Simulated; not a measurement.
# SeRb2Cl6, PBE: a self-consistent calculation at fixed positions

Program: an electronic-structure code (development build), plane waves with its own PAW datasets. The cell matches entry 1010186 of the Crystallography Open Database, at 1.036 times its volume per atom.

## Input

Lengths are in Å, energies in eV and positions fractional. Keys for the starting density, mixing and convergence are left out.

```yaml
crystal:
  lattice:
    - [0.0, 5.047614, 5.047614]
    - [5.047614, 0.0, 5.047614]
    - [5.047614, 5.047614, 0.0]
  atoms:
    - { symbol: Se, position: [0.0, 0.0, 0.0] }
    - { symbol: Rb, position: [0.25, 0.25, 0.25] }
    - { symbol: Rb, position: [0.75, 0.75, 0.75] }
    - { symbol: Cl, position: [0.76, 0.24, 0.24] }
    - { symbol: Cl, position: [0.24, 0.76, 0.24] }
    - { symbol: Cl, position: [0.24, 0.76, 0.76] }
    - { symbol: Cl, position: [0.76, 0.24, 0.76] }
    - { symbol: Cl, position: [0.24, 0.24, 0.76] }
    - { symbol: Cl, position: [0.76, 0.76, 0.24] }
kpoints:
  mp_grid: { grid: [3, 3, 3], shift: [0.0, 0.0, 0.0] }
magnetization:
  spin_polarized: false
scf:
  occupations: { method: fermi_dirac }
  lower_state_search: "off"
hamiltonian:
  pseudopotentials: { kind: paw }
  xc: pbe
basis:
  ecutwfc: 420
```

## Result

- Free energy: -18490.9869 eV per cell, -2054.5541 eV per atom (its zero depends on the PAW datasets)
- Energy extrapolated to zero smearing: -18490.9869 eV per cell
- Valence electrons: 76
- k-points at the start of the run: 4
- Spin: not polarised

Electrons near each atom are the smooth valence density's integral over a sphere (radii in Å: Se 1.40, Rb 1.40, Cl 1.28). The spheres may overlap, only waves up to 11 Å⁻¹ are summed, and the values aren't ionic charges.

| Atom | Electrons |
|---|---|
| Se 1 | 14.81 |
| Rb 2 | 7.44 |
| Rb 3 | 7.44 |
| Cl 4 | 6.18 |
| Cl 5 | 6.18 |
| Cl 6 | 6.18 |
| Cl 7 | 6.18 |
| Cl 8 | 6.18 |
| Cl 9 | 6.18 |

Long-wave Fourier components of the smooth valence density, as its integral over the cell times exp(-iG·r), in electrons:

| h k l | d, Å | Re | Im |
|---|---|---|---|
| 0 1 0 | 5.829 | 16.2 | 0.00 |
| 1 0 0 | 5.829 | 16.2 | 0.00 |
| 1 1 1 | 5.829 | 16.2 | 0.00 |
| 0 0 1 | 5.829 | 16.2 | 0.00 |
| 0 1 1 | 5.048 | 11.5 | 0.00 |
| 1 0 1 | 5.048 | 11.5 | 0.00 |
| 1 1 0 | 5.048 | 11.5 | 0.00 |
| 1 2 1 | 3.569 | 13.2 | 0.00 |
| 1 -1 0 | 3.569 | 13.2 | 0.00 |
| 2 1 1 | 3.569 | 13.2 | 0.00 |
| 0 1 -1 | 3.569 | 13.2 | 0.00 |
| 1 0 -1 | 3.569 | 13.2 | 0.00 |
| 1 1 2 | 3.569 | 13.2 | 0.00 |
| 0 2 1 | 3.044 | 10.3 | 0.00 |

This state isn't known to be the ground state.
